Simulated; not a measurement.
# Cr2Ce2S4O2, PBE: a self-consistent calculation at fixed positions

Program: an electronic-structure code (development build), plane waves with its own PAW datasets. The cell matches entry 2106301 of the Crystallography Open Database, at 0.993 times its volume per atom.

## Input

Lengths are in Å, energies in eV and positions fractional. Keys for the starting density, mixing and convergence are left out.

```yaml
crystal:
  lattice:
    - [-5.74580214, 0.0, 1.84725693]
    - [0.00968775, -7.93276878, 0.0]
    - [5.74580214, 0.0, 1.84725693]
  atoms:
    - { symbol: Cr, position: [0.5, 0.5, 0.5], spin: 3.0 }
    - { symbol: Cr, position: [0.0, 0.0, 0.0], spin: 3.0 }
    - { symbol: Ce, position: [0.26555, 0.79203, 0.73445], spin: 1.0 }
    - { symbol: Ce, position: [0.73445, 0.20797, 0.26555], spin: 1.0 }
    - { symbol: S, position: [0.5426, 0.8019, 0.4574] }
    - { symbol: S, position: [0.4574, 0.1981, 0.5426] }
    - { symbol: O, position: [0.8348, 0.9404, 0.1652] }
    - { symbol: O, position: [0.1652, 0.0596, 0.8348] }
    - { symbol: S, position: [0.865, 0.5299, 0.135] }
    - { symbol: S, position: [0.135, 0.4701, 0.865] }
kpoints:
  mp_grid: { grid: [5, 3, 5], shift: [0.5, 0.0, 0.5] }
magnetization:
  spin_polarized: true
scf:
  occupations: { method: fermi_dirac }
hamiltonian:
  pseudopotentials: { kind: paw }
  xc: pbe
basis:
  ecutwfc: 420
```

## Result

- Free energy: -24663.8340 eV per cell, -2466.3834 eV per atom (its zero depends on the PAW datasets)
- Energy extrapolated to zero smearing: -24663.6225 eV per cell
- Valence electrons: 88
- k-points at the start of the run: 24
- Spin: collinear
- Total spin moment of the cell: about 7.7 μB

Electrons near each atom are the smooth valence density's integral over a sphere (radii in Å: Cr 1.40, Ce 1.40, S 1.32, O 0.95). The spheres may overlap, only waves up to 11 Å⁻¹ are summed, and the values aren't ionic charges. The spin moments are the program's own, from other spheres that don't overlap.

| Atom | Electrons | Spin moment, μB |
|---|---|---|
| Cr 1 | 13.38 | 2.70 |
| Cr 2 | 13.62 | 2.41 |
| Ce 3 | 9.34 | 0.71 |
| Ce 4 | 9.34 | 0.71 |
| S 5 | 5.42 | -0.05 |
| S 6 | 5.42 | -0.05 |
| O 7 | 5.73 | 0.00 |
| O 8 | 5.73 | 0.00 |
| S 9 | 5.42 | -0.04 |
| S 10 | 5.42 | -0.04 |

Long-wave Fourier components of the smooth valence density, as its integral over the cell times exp(-iG·r), in electrons:

| h k l | d, Å | Re | Im |
|---|---|---|---|
| 0 1 0 | 7.933 | 8.94 | 0.00 |
| 1 0 -1 | 5.746 | 8.79 | 0.00 |
| 1 -1 -1 | 4.656 | -1.58 | 0.00 |
| 1 1 -1 | 4.651 | -9.14 | 0.00 |
| 0 2 0 | 3.966 | 18.8 | 0.00 |
| 0 0 1 | 3.517 | 1.87 | 0.00 |
| 1 0 0 | 3.517 | 1.87 | 0.00 |
| 1 -2 -1 | 3.266 | 22.8 | 0.00 |
| 1 2 -1 | 3.262 | 17.7 | 0.00 |
| 0 1 1 | 3.216 | 13.4 | 0.00 |
| 1 -1 0 | 3.216 | 13.4 | 0.00 |
| 0 1 -1 | 3.215 | 22.5 | 0.00 |
| 1 1 0 | 3.215 | 22.5 | 0.00 |
| 2 0 -2 | 2.873 | 19.0 | 0.00 |

This state isn't known to be the ground state. An open f shell has many self-consistent states, and a run often ends in a higher one.
